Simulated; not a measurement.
# HgNiTm, LDA: a self-consistent calculation at fixed positions

Program: an electronic-structure code (development build), plane waves with its own PAW datasets. The cell is a known structure type with other elements put in, then strained and with its atoms displaced. It was generated, and needn't be a real material.

## Input

Lengths are in Å, energies in eV and positions fractional. Keys for the starting density, mixing and convergence are left out.

```yaml
crystal:
  lattice:
    - [-0.05224, 3.04905, 3.157976]
    - [2.970503, -0.016385, 3.122122]
    - [3.068687, 3.11138, -0.114569]
  atoms:
    - { symbol: Hg, position: [0.990222, 0.008419, 0.006785] }
    - { symbol: Ni, position: [0.23761, 0.255019, 0.251177] }
    - { symbol: Tm, position: [0.470808, 0.508294, 0.502718] }
kpoints:
  mp_grid: { grid: [5, 5, 5], shift: [0.0, 0.5, 0.5] }
magnetization:
  spin_polarized: false
scf:
  occupations: { method: fermi_dirac, width: 0.0239 }
  lower_state_search: "off"
hamiltonian:
  pseudopotentials: { kind: paw }
  xc: lda
basis:
  ecutwfc: 420
```

## Result

- Free energy: -31978.5866 eV per cell, -10659.5289 eV per atom (its zero depends on the PAW datasets)
- Energy extrapolated to zero smearing: -31978.5647 eV per cell
- Valence electrons: 61
- k-points at the start of the run: 63
- Spin: not polarised

Electrons near each atom are the smooth valence density's integral over a sphere (radii in Å: Hg 1.40, Ni 1.38, Tm 1.40). The spheres may overlap, only waves up to 11 Å⁻¹ are summed, and the values aren't ionic charges.

| Atom | Electrons |
|---|---|
| Hg 1 | 18.77 |
| Ni 2 | 17.78 |
| Tm 3 | 21.04 |

Long-wave Fourier components of the smooth valence density, as its integral over the cell times exp(-iG·r), in electrons:

| h k l | d, Å | Re | Im |
|---|---|---|---|
| 0 0 1 | 3.694 | -3.18 | -15.2 |
| 1 0 0 | 3.598 | -1.68 | -17.0 |
| 0 1 0 | 3.542 | -3.56 | -14.5 |
| 1 1 1 | 3.520 | -3.57 | 12.2 |
| 1 1 0 | 3.194 | 15.3 | 1.59 |
| 1 0 1 | 3.087 | 14.8 | 1.93 |
| 0 1 1 | 3.043 | 14.7 | -1.76 |
| 1 0 -1 | 2.258 | 33.3 | 4.53 |
| 0 1 -1 | 2.248 | 33.5 | -0.81 |
| 2 1 1 | 2.193 | 32.1 | 5.26 |
| 1 1 2 | 2.183 | 32.5 | 0.89 |
| 1 2 1 | 2.152 | 32.1 | 0.10 |
| 1 -1 0 | 2.152 | 31.7 | 5.10 |
| 1 1 -1 | 1.954 | -3.30 | -11.5 |

This state isn't known to be the ground state.
